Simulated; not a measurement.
# Ge2Zn2P4, PBE: a self-consistent calculation at fixed positions

Program: an electronic-structure code (development build), plane waves with its own PAW datasets. The cell is strained, with displaced atoms. It was generated, and needn't be a real material.

## Input

Lengths are in Å, energies in eV and positions fractional. Keys for the starting density, mixing and convergence are left out.

```yaml
crystal:
  lattice:
    - [0.08811, 5.344206, -0.018818]
    - [5.318071, 0.08811, 0.052632]
    - [2.65123, 2.734701, -5.146367]
  atoms:
    - { symbol: Ge, position: [0.488084, 0.495732, 0.002112] }
    - { symbol: Ge, position: [0.251025, 0.755928, 0.494834] }
    - { symbol: Zn, position: [0.005664, 0.014964, 0.993992] }
    - { symbol: Zn, position: [0.751426, 0.253704, 0.499446] }
    - { symbol: P, position: [0.366946, 0.382091, 0.755573] }
    - { symbol: P, position: [0.603424, 0.118273, 0.248618] }
    - { symbol: P, position: [0.878006, 0.854526, 0.750667] }
    - { symbol: P, position: [0.137803, 0.630056, 0.241391] }
kpoints:
  mp_grid: { grid: [4, 4, 4], shift: [0.0, 0.5, 0.0] }
magnetization:
  spin_polarized: false
scf:
  occupations: { method: fermi_dirac }
  lower_state_search: "off"
hamiltonian:
  pseudopotentials: { kind: paw }
  xc: pbe
basis:
  ecutwfc: 420
```

## Result

- Free energy: -18251.6794 eV per cell, -2281.4599 eV per atom (its zero depends on the PAW datasets)
- Energy extrapolated to zero smearing: -18251.6793 eV per cell
- Valence electrons: 72
- k-points at the start of the run: 32
- Spin: not polarised

Electrons near each atom are the smooth valence density's integral over a sphere (radii in Å: Ge 1.40, Zn 1.40, P 1.39). The spheres may overlap, only waves up to 11 Å⁻¹ are summed, and the values aren't ionic charges.

| Atom | Electrons |
|---|---|
| Ge 1 | 13.56 |
| Ge 2 | 13.57 |
| Zn 3 | 11.75 |
| Zn 4 | 11.61 |
| P 5 | 4.89 |
| P 6 | 4.89 |
| P 7 | 4.85 |
| P 8 | 4.90 |

Long-wave Fourier components of the smooth valence density, as its integral over the cell times exp(-iG·r), in electrons:

| h k l | d, Å | Re | Im |
|---|---|---|---|
| 0 0 1 | 5.162 | 0.35 | -0.18 |
| 0 1 0 | 4.765 | -1.60 | 0.81 |
| 1 0 1 | 4.759 | -2.19 | 1.29 |
| 1 0 0 | 4.730 | -1.79 | -3.42 |
| 0 1 1 | 4.688 | -1.77 | -2.77 |
| 1 1 1 | 3.832 | -0.12 | 0.62 |
| 1 -1 0 | 3.707 | -0.06 | 0.34 |
| 1 1 0 | 3.090 | 36.3 | 6.96 |
| 1 1 2 | 3.064 | 37.0 | -7.34 |
| 1 -1 1 | 3.039 | 36.4 | 9.40 |
| 1 -1 -1 | 2.984 | 36.0 | -6.32 |
| 0 1 -1 | 2.916 | -1.64 | -2.27 |
| 1 0 2 | 2.903 | -0.41 | -1.09 |
| 1 0 -1 | 2.883 | -0.66 | -0.74 |

This state isn't known to be the ground state.
